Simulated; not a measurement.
# Cd4P6Cl2, a composed functional: a self-consistent calculation at fixed positions

Program: an electronic-structure code (development build), plane waves with its own PAW datasets. The cell is a known structure type with other elements put in, at an estimated volume, with no exact symmetry. It was generated, and needn't be a real material.

## Input

Lengths are in Å, energies in eV and positions fractional. Keys for the starting density, mixing and convergence are left out.

```yaml
crystal:
  lattice:
    - [4.03951408, 4.54192052, -0.00550406]
    - [4.02268564, -4.52699253, 0.04277546]
    - [1.39732938, 0.04252663, -7.46162722]
  atoms:
    - { symbol: Cd, position: [0.147127, 0.839211, 0.014106] }
    - { symbol: Cd, position: [0.857055, 0.211153, 0.485939] }
    - { symbol: Cd, position: [0.645659, 0.37468, 0.897897] }
    - { symbol: Cd, position: [0.357354, 0.617144, 0.408433] }
    - { symbol: P, position: [0.172017, 0.103575, 0.694146] }
    - { symbol: P, position: [0.065628, 0.176883, 0.196518] }
    - { symbol: P, position: [0.018433, 0.464595, 0.950685] }
    - { symbol: P, position: [0.44659, 0.001215, 0.437515] }
    - { symbol: P, position: [0.40752, 0.303575, 0.210839] }
    - { symbol: P, position: [0.308719, 0.366727, 0.739492] }
    - { symbol: Cl, position: [0.60588, 0.884956, 0.998318] }
    - { symbol: Cl, position: [0.917102, 0.589283, 0.506242] }
kpoints:
  mp_grid: { grid: [3, 3, 3], shift: [0.0, 0.0, 0.0] }
magnetization:
  spin_polarized: false
scf:
  occupations: { method: fermi_dirac }
  lower_state_search: "off"
hamiltonian:
  pseudopotentials: { kind: paw }
  xc:
    exchange: { pbe: { weight: 1.0, kappa: 0.953, mu: 0.11 } }
    correlation: { pbe: { weight: 1.0, beta: 0.0884 } }
basis:
  ecutwfc: 420
```

## Result

- Free energy: -39132.1423 eV per cell, -3261.0119 eV per atom (its zero depends on the PAW datasets)
- Energy extrapolated to zero smearing: -39132.1368 eV per cell
- Valence electrons: 124
- k-points at the start of the run: 14
- Spin: not polarised

Electrons near each atom are the smooth valence density's integral over a sphere (radii in Å: Cd 1.40, P 1.39, Cl 1.28). The spheres may overlap, only waves up to 11 Å⁻¹ are summed, and the values aren't ionic charges.

| Atom | Electrons |
|---|---|
| Cd 1 | 18.72 |
| Cd 2 | 18.87 |
| Cd 3 | 18.84 |
| Cd 4 | 18.81 |
| P 5 | 4.99 |
| P 6 | 4.61 |
| P 7 | 4.52 |
| P 8 | 4.35 |
| P 9 | 4.60 |
| P 10 | 5.12 |
| Cl 11 | 6.12 |
| Cl 12 | 6.25 |

Long-wave Fourier components of the smooth valence density, as its integral over the cell times exp(-iG·r), in electrons:

| h k l | d, Å | Re | Im |
|---|---|---|---|
| 0 0 1 | 7.468 | 0.12 | -2.14 |
| 1 0 0 | 5.975 | 1.21 | -5.83 |
| 0 1 0 | 5.965 | -11.4 | -8.88 |
| 1 0 1 | 5.027 | -15.6 | -2.85 |
| 0 1 1 | 4.982 | 19.5 | 6.69 |
| 1 -1 0 | 4.534 | -17.5 | -1.69 |
| 0 1 -1 | 4.394 | -3.68 | 14.0 |
| 1 0 -1 | 4.372 | 9.58 | -3.14 |
| 1 1 0 | 3.966 | 43.7 | -6.20 |
| 1 -1 1 | 3.894 | 21.6 | -39.6 |
| 1 -1 -1 | 3.857 | -12.5 | -42.6 |
| 1 1 1 | 3.796 | 2.63 | 1.69 |
| 0 0 2 | 3.734 | 44.5 | 26.7 |
| 1 0 2 | 3.391 | 5.27 | -10.6 |

This state isn't known to be the ground state.
